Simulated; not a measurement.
# BiCsF6Li, HSE06: a self-consistent calculation at fixed positions

Program: an electronic-structure code (development build), plane waves with its own PAW datasets. The cell is a crystal's, with a point defect. It was generated, and needn't be a real material.

## Input

Lengths are in Å, energies in eV and positions fractional. Keys for the starting density, mixing and convergence are left out.

```yaml
crystal:
  lattice:
    - [3.960997, 2.346918, 2.694349]
    - [-3.958697, 2.308594, 2.723421]
    - [-0.03204, -4.607622, 2.668333]
  atoms:
    - { symbol: Bi, position: [0.031937, 0.988357, 0.010056] }
    - { symbol: Cs, position: [0.517565, 0.472156, 0.509254] }
    - { symbol: F, position: [0.713953, 0.779423, 0.114086] }
    - { symbol: F, position: [0.10352, 0.709851, 0.800869] }
    - { symbol: F, position: [0.736843, 0.105486, 0.686355] }
    - { symbol: F, position: [0.285992, 0.162716, 0.869464] }
    - { symbol: F, position: [0.891931, 0.322412, 0.253067] }
    - { symbol: F, position: [0.223342, 0.924436, 0.280253] }
    - { symbol: Li, position: [0.48982, 0.939256, 0.015203] }
kpoints:
  mp_grid: { grid: [2, 2, 2], shift: [0, 0, 0] }
magnetization:
  spin_polarized: false
scf:
  occupations: { method: fermi_dirac }
hamiltonian:
  pseudopotentials: { kind: paw }
  xc: hse06
basis:
  ecutwfc: 420
```

## Result

The hybrid ran on the mesh above. Its free energy and density were then corrected to a 4×4×4 mesh, by adding the change that a PBE run showed between the two meshes.

- Free energy: -23129.1992 eV per cell, -2569.9110 eV per atom (its zero depends on the PAW datasets)
- Valence electrons: 69
- k-points at the start of the run: 8
- Spin: not polarised

Electrons near each atom are the smooth valence density's integral over a sphere (radii in Å: Bi 1.40, Cs 1.40, F 0.96, Li 1.40). The spheres may overlap, only waves up to 11 Å⁻¹ are summed, and the values aren't ionic charges.

| Atom | Electrons |
|---|---|
| Bi 1 | 14.08 |
| Cs 2 | 6.73 |
| F 3 | 6.80 |
| F 4 | 6.84 |
| F 5 | 6.69 |
| F 6 | 6.87 |
| F 7 | 6.68 |
| F 8 | 6.94 |
| Li 9 | 4.49 |

Long-wave Fourier components of the smooth valence density, as its integral over the cell times exp(-iG·r), in electrons:

| h k l | d, Å | Re | Im |
|---|---|---|---|
| 0 1 0 | 5.258 | 18.7 | 0.77 |
| 1 0 0 | 5.250 | 10.9 | -1.24 |
| 0 0 1 | 5.233 | 15.2 | -0.82 |
| 1 0 -1 | 4.010 | 7.71 | -2.14 |
| 0 1 -1 | 3.976 | 12.9 | 5.19 |
| 1 -1 0 | 3.960 | 5.41 | -7.42 |
| 1 1 0 | 3.511 | 9.97 | -3.96 |
| 0 1 1 | 3.490 | 17.2 | 6.81 |
| 1 0 1 | 3.463 | 13.9 | -6.47 |
| 1 1 -1 | 3.200 | 12.4 | -2.82 |
| 1 -1 -1 | 3.176 | 9.14 | -1.92 |
| 1 -1 1 | 3.139 | 11.1 | -5.01 |
| 1 1 1 | 2.695 | -22.1 | -2.40 |
| 0 2 0 | 2.629 | -0.38 | 0.99 |

This state isn't known to be the ground state.
